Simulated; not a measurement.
# Pt4Re, PBE: a self-consistent calculation at fixed positions

Program: an electronic-structure code (development build), plane waves with its own PAW datasets. The cell is a known structure type with other elements put in, at an estimated volume. It was generated, and needn't be a real material.

## Input

Lengths are in Å, energies in eV and positions fractional. Keys for the starting density, mixing and convergence are left out.

```yaml
crystal:
  lattice:
    - [0.0, 0.0, 3.815085]
    - [3.040643, -3.040643, 1.907542]
    - [3.040643, 3.040643, -1.907542]
  atoms:
    - { symbol: Pt, position: [0.4, 0.8, 0.6] }
    - { symbol: Pt, position: [0.2, 0.4, 0.8] }
    - { symbol: Pt, position: [0.6, 0.2, 0.4] }
    - { symbol: Pt, position: [0.8, 0.6, 0.2] }
    - { symbol: Re, position: [0.0, 0.0, 0.0] }
kpoints:
  mp_grid: { grid: [6, 4, 4], shift: [0.5, 0.5, 0.5] }
magnetization:
  spin_polarized: false
scf:
  occupations: { method: cold, width: 0.0298 }
  lower_state_search: "off"
hamiltonian:
  pseudopotentials: { kind: paw }
  xc: pbe
basis:
  ecutwfc: 420
```

## Result

- Free energy: -60960.1010 eV per cell, -12192.0202 eV per atom (its zero depends on the PAW datasets)
- Energy extrapolated to zero smearing: -60960.1011 eV per cell
- Valence electrons: 87
- k-points at the start of the run: 48
- Spin: not polarised

Electrons near each atom are the smooth valence density's integral over a sphere (radii in Å: Pt 1.40, Re 1.40). The spheres may overlap, only waves up to 11 Å⁻¹ are summed, and the values aren't ionic charges.

| Atom | Electrons |
|---|---|
| Pt 1 | 17.37 |
| Pt 2 | 17.37 |
| Pt 3 | 17.37 |
| Pt 4 | 17.37 |
| Re 5 | 13.77 |

Long-wave Fourier components of the smooth valence density, as its integral over the cell times exp(-iG·r), in electrons:

| h k l | d, Å | Re | Im |
|---|---|---|---|
| 0 0 1 | 4.300 | -2.92 | 0.00 |
| 0 1 0 | 4.300 | -2.92 | 0.00 |
| 1 0 0 | 3.232 | -2.77 | 0.00 |
| 1 0 -1 | 3.232 | -2.77 | 0.00 |
| 1 1 0 | 3.232 | -2.77 | 0.00 |
| 1 1 -1 | 3.232 | -2.77 | 0.00 |
| 0 1 1 | 3.041 | -2.70 | 0.00 |
| 0 1 -1 | 3.041 | -2.70 | 0.00 |
| 1 0 -2 | 2.215 | -2.13 | 0.00 |
| 1 1 1 | 2.215 | -2.13 | 0.00 |
| 1 1 -2 | 2.215 | 35.4 | 0.00 |
| 1 -1 -1 | 2.215 | 35.4 | 0.00 |
| 1 0 1 | 2.215 | 35.4 | 0.00 |
| 1 2 0 | 2.215 | 35.4 | 0.00 |

This state isn't known to be the ground state.
